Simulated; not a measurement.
# OsF6Cs2Na, PBEsol: a self-consistent calculation at fixed positions

Program: an electronic-structure code (development build), plane waves with its own PAW datasets. The cell is a known structure type with other elements put in, then strained and with its atoms displaced. It was generated, and needn't be a real material.

## Input

Lengths are in Å, energies in eV and positions fractional. Keys for the starting density, mixing and convergence are left out.

```yaml
crystal:
  lattice:
    - [0.008716, 4.231505, 4.145422]
    - [4.207424, -0.003165, 4.157302]
    - [4.205617, 4.241578, -0.001358]
  atoms:
    - { symbol: Os, position: [0.987464, 0.011728, 0.995994] }
    - { symbol: F, position: [0.753827, 0.227642, 0.234671] }
    - { symbol: F, position: [0.212888, 0.77515, 0.2317] }
    - { symbol: F, position: [0.242986, 0.7634, 0.78174] }
    - { symbol: F, position: [0.768267, 0.224807, 0.779239] }
    - { symbol: F, position: [0.240194, 0.219101, 0.769507] }
    - { symbol: F, position: [0.774021, 0.775784, 0.238438] }
    - { symbol: Cs, position: [0.249606, 0.242639, 0.2394] }
    - { symbol: Cs, position: [0.749437, 0.744748, 0.749613] }
    - { symbol: Na, position: [0.506685, 0.491161, 0.497753] }
kpoints:
  mp_grid: { grid: [4, 4, 4], shift: [0.0, 0.0, 0.0] }
magnetization:
  spin_polarized: false
scf:
  occupations: { method: fermi_dirac }
  lower_state_search: "off"
hamiltonian:
  pseudopotentials: { kind: paw }
  xc: pbesol
basis:
  ecutwfc: 420
```

## Result

- Free energy: -28705.3831 eV per cell, -2870.5383 eV per atom (its zero depends on the PAW datasets)
- Energy extrapolated to zero smearing: -28705.2565 eV per cell
- Valence electrons: 85
- k-points at the start of the run: 36
- Spin: not polarised

Electrons near each atom are the smooth valence density's integral over a sphere (radii in Å: Os 1.40, F 0.96, Cs 1.40, Na 1.40). The spheres may overlap, only waves up to 11 Å⁻¹ are summed, and the values aren't ionic charges.

| Atom | Electrons |
|---|---|
| Os 1 | 16.08 |
| F 2 | 6.78 |
| F 3 | 6.76 |
| F 4 | 6.76 |
| F 5 | 6.82 |
| F 6 | 6.78 |
| F 7 | 6.80 |
| Cs 8 | 6.74 |
| Cs 9 | 6.74 |
| Na 10 | 8.43 |

Long-wave Fourier components of the smooth valence density, as its integral over the cell times exp(-iG·r), in electrons:

| h k l | d, Å | Re | Im |
|---|---|---|---|
| 0 1 0 | 4.853 | 10.6 | -1.25 |
| 0 0 1 | 4.850 | 10.2 | 0.03 |
| 1 1 1 | 4.848 | 11.7 | -0.02 |
| 1 0 0 | 4.834 | 8.76 | 1.34 |
| 1 0 1 | 4.238 | 22.1 | -1.04 |
| 0 1 1 | 4.202 | 21.9 | -1.04 |
| 1 1 0 | 4.152 | 22.0 | 1.28 |
| 1 1 2 | 2.986 | 11.8 | 1.34 |
| 1 -1 0 | 2.982 | 11.1 | -0.57 |
| 0 1 -1 | 2.971 | 11.4 | -0.51 |
| 2 1 1 | 2.961 | 11.3 | 1.46 |
| 1 2 1 | 2.957 | 11.6 | 1.34 |
| 1 0 -1 | 2.950 | 10.8 | 0.49 |
| 1 0 2 | 2.552 | -0.03 | 0.78 |

This state isn't known to be the ground state.
